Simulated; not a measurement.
# Pt2O2, PBE: a self-consistent calculation at fixed positions

Program: an electronic-structure code (development build), plane waves with its own PAW datasets. The cell is a known structure type with other elements put in, then strained and with its atoms displaced. It was generated, and needn't be a real material.

## Input

Lengths are in Å, energies in eV and positions fractional. Keys for the starting density, mixing and convergence are left out.

```yaml
crystal:
  lattice:
    - [3.185167, -0.012347, 0.077754]
    - [-1.603277, 2.705016, -0.072853]
    - [0.151806, -1.872225, 6.090009]
  atoms:
    - { symbol: Pt, position: [0.497865, 0.029784, 0.478938] }
    - { symbol: Pt, position: [0.986654, 0.959277, 0.991391] }
    - { symbol: O, position: [0.125528, 0.226799, 0.343486] }
    - { symbol: O, position: [0.883669, 0.743705, 0.650487] }
kpoints:
  mp_grid: { grid: [7, 7, 3], shift: [0.5, 0.5, 0.0] }
magnetization:
  spin_polarized: false
scf:
  occupations: { method: fermi_dirac, width: 0.0204 }
  lower_state_search: "off"
hamiltonian:
  pseudopotentials: { kind: paw }
  xc: pbe
basis:
  ecutwfc: 420
```

## Result

- Free energy: -26175.4628 eV per cell, -6543.8657 eV per atom (its zero depends on the PAW datasets)
- Energy extrapolated to zero smearing: -26175.4616 eV per cell
- Valence electrons: 48
- k-points at the start of the run: 74
- Spin: not polarised

Electrons near each atom are the smooth valence density's integral over a sphere (radii in Å: Pt 1.40, O 0.95). The spheres may overlap, only waves up to 11 Å⁻¹ are summed, and the values aren't ionic charges.

| Atom | Electrons |
|---|---|
| Pt 1 | 17.60 |
| Pt 2 | 16.75 |
| O 3 | 5.78 |
| O 4 | 5.72 |

Long-wave Fourier components of the smooth valence density, as the integral over the cell of the density times exp(-iG·r), in electrons:

| h k l | d, Å | Re | Im |
|---|---|---|---|
| 0 0 1 | 6.061 | -6.00 | -1.31 |
| 0 0 2 | 3.030 | 18.3 | 3.88 |
| 1 0 0 | 2.714 | 5.75 | 0.52 |
| 1 -1 0 | 2.697 | 5.79 | -4.28 |
| 0 1 -1 | 2.678 | 6.54 | 5.40 |
| 1 -1 1 | 2.672 | 19.7 | 1.88 |
| 1 0 -1 | 2.596 | 19.7 | -0.90 |
| 0 1 0 | 2.570 | 18.3 | 0.65 |
| 1 0 1 | 2.373 | 9.40 | 2.43 |
| 0 1 -2 | 2.345 | 8.60 | -2.75 |
| 1 -1 -1 | 2.298 | 8.92 | -0.28 |
| 1 -1 2 | 2.252 | -5.31 | -3.47 |
| 1 0 -2 | 2.155 | -5.63 | 2.02 |
| 0 1 1 | 2.142 | -5.86 | 1.98 |

This state isn't known to be the ground state.
